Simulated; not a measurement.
# CuO2Ca2Cl2, r2SCAN with spin-orbit coupling: a self-consistent calculation at fixed positions

Program: an electronic-structure code (development build), plane waves with its own PAW datasets. The cell is a known structure type with other elements put in, then strained and with its atoms displaced. It was generated, and needn't be a real material.

## Input

Lengths are in Å, energies in eV and positions fractional. Keys for the starting density, mixing and convergence are left out.

```yaml
crystal:
  lattice:
    - [-0.0344, 3.838171, -0.026666]
    - [3.742971, -0.0344, 0.037702]
    - [1.7703, 1.961288, -8.626569]
  atoms:
    - { symbol: Cu, position: [0.004395, 0.025592, 0.986777], spin: 1, spin_axis: [0.19622, 0.21739, -0.95616] }
    - { symbol: O, position: [0.479826, 0.006722, 0.007019] }
    - { symbol: O, position: [0.978766, 0.51435, 0.008308] }
    - { symbol: Ca, position: [0.403898, 0.416147, 0.176891] }
    - { symbol: Ca, position: [0.589253, 0.626927, 0.829074] }
    - { symbol: Cl, position: [0.194202, 0.177523, 0.667817] }
    - { symbol: Cl, position: [0.858892, 0.807492, 0.34585] }
kpoints:
  mp_grid: { grid: [5, 5, 2], shift: [0.5, 0.0, 0.0] }
magnetization:
  noncollinear: true
  spin_orbit: true
scf:
  occupations: { method: gaussian, width: 0.0379 }
hamiltonian:
  pseudopotentials: { kind: paw_fr }
  xc: r2scan
basis:
  ecutwfc: 500
```

## Result

- Free energy: -13585.8729 eV per cell, -1940.8390 eV per atom (its zero depends on the PAW datasets)
- Energy extrapolated to zero smearing: -13585.8722 eV per cell
- Valence electrons: 65
- k-points at the start of the run: 50
- Spin: spinor wavefunctions
- Total spin moment of the cell: about (0.0, 0.0, 0.0) μB

Electrons near each atom are the smooth valence density's integral over a sphere (radii in Å: Cu 1.40, O 0.95, Ca 1.40, Cl 1.28). The spheres may overlap, only waves up to 11 Å⁻¹ are summed, and the values aren't ionic charges. The spin moments are the program's own, under a smooth weight round each atom that overlaps its neighbours', so an atom can show some of a neighbour's spin and they needn't add up to the total.

| Atom | Electrons | Spin moment (x, y, z), μB |
|---|---|---|
| Cu 1 | 19.50 | 0.01, 0.01, -0.03 |
| O 2 | 5.77 | 0.00, 0.00, -0.01 |
| O 3 | 5.78 | 0.00, 0.00, -0.01 |
| Ca 4 | 8.51 | 0.00, 0.00, 0.00 |
| Ca 5 | 8.49 | 0.00, 0.00, 0.00 |
| Cl 6 | 6.23 | 0.00, 0.00, 0.00 |
| Cl 7 | 6.23 | 0.00, 0.00, 0.00 |

Long-wave Fourier components of the smooth valence density, as the integral over the cell of the density times exp(-iG·r), in electrons:

| h k l | d, Å | Re | Im |
|---|---|---|---|
| 0 0 1 | 8.630 | 31.3 | 1.05 |
| 0 0 2 | 4.315 | 14.2 | 2.41 |
| 1 0 1 | 3.757 | 8.50 | -0.11 |
| 1 0 0 | 3.735 | 9.24 | -1.39 |
| 0 1 0 | 3.672 | 8.88 | -0.68 |
| 0 1 1 | 3.642 | 9.07 | 0.90 |
| 1 0 2 | 3.213 | 7.50 | 4.01 |
| 1 0 -1 | 3.173 | 8.23 | -0.57 |
| 0 1 -1 | 3.165 | 8.88 | -4.35 |
| 0 1 2 | 3.109 | 6.67 | 0.79 |
| 0 0 3 | 2.877 | 18.2 | 1.99 |
| 1 -1 0 | 2.704 | 21.2 | 0.52 |
| 1 1 1 | 2.655 | 20.8 | -3.82 |
| 1 -1 1 | 2.598 | 5.67 | 3.08 |

This state isn't known to be the ground state.
